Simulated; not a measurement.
# AuCd, PBE: a self-consistent calculation at fixed positions

Program: an electronic-structure code (development build), plane waves with its own PAW datasets. The cell is a known structure type with other elements put in, at an estimated volume. It was generated, and needn't be a real material.

## Input

Lengths are in Å, energies in eV and positions fractional. Keys for the starting density, mixing and convergence are left out.

```yaml
crystal:
  lattice:
    - [3.38051, 0.0, 0.0]
    - [0.0, 3.38051, 0.0]
    - [0.0, 0.0, 3.38051]
  atoms:
    - { symbol: Au, position: [0.0, 0.0, 0.0] }
    - { symbol: Cd, position: [0.5, 0.5, 0.5] }
kpoints:
  mp_grid: { grid: [5, 5, 5], shift: [0.5, 0.5, 0.5] }
magnetization:
  spin_polarized: false
scf:
  occupations: { method: fermi_dirac }
  lower_state_search: "off"
hamiltonian:
  pseudopotentials: { kind: paw }
  xc: pbe
basis:
  ecutwfc: 420
```

## Result

- Free energy: -21404.1175 eV per cell, -10702.0588 eV per atom (its zero depends on the PAW datasets)
- Energy extrapolated to zero smearing: -21404.1032 eV per cell
- Valence electrons: 39
- k-points at the start of the run: 10
- Spin: not polarised

Electrons near each atom are the smooth valence density's integral over a sphere (radii in Å: Au 1.40, Cd 1.40). The spheres may overlap, only waves up to 11 Å⁻¹ are summed, and the values aren't ionic charges.

| Atom | Electrons |
|---|---|
| Au 1 | 17.79 |
| Cd 2 | 18.74 |

Long-wave Fourier components of the smooth valence density, as its integral over the cell times exp(-iG·r), in electrons:

| h k l | d, Å | Re | Im |
|---|---|---|---|
| 0 0 1 | 3.381 | -1.58 | 0.00 |
| 0 1 0 | 3.381 | -1.58 | 0.00 |
| 1 0 0 | 3.381 | -1.58 | 0.00 |
| 0 1 1 | 2.390 | 20.4 | 0.00 |
| 0 1 -1 | 2.390 | 20.4 | 0.00 |
| 1 0 1 | 2.390 | 20.4 | 0.00 |
| 1 0 -1 | 2.390 | 20.4 | 0.00 |
| 1 1 0 | 2.390 | 20.4 | 0.00 |
| 1 -1 0 | 2.390 | 20.4 | 0.00 |
| 1 1 1 | 1.952 | -2.22 | 0.00 |
| 1 1 -1 | 1.952 | -2.22 | 0.00 |
| 1 -1 1 | 1.952 | -2.22 | 0.00 |
| 1 -1 -1 | 1.952 | -2.22 | 0.00 |
| 0 0 2 | 1.690 | 12.4 | 0.00 |

This state isn't known to be the ground state.
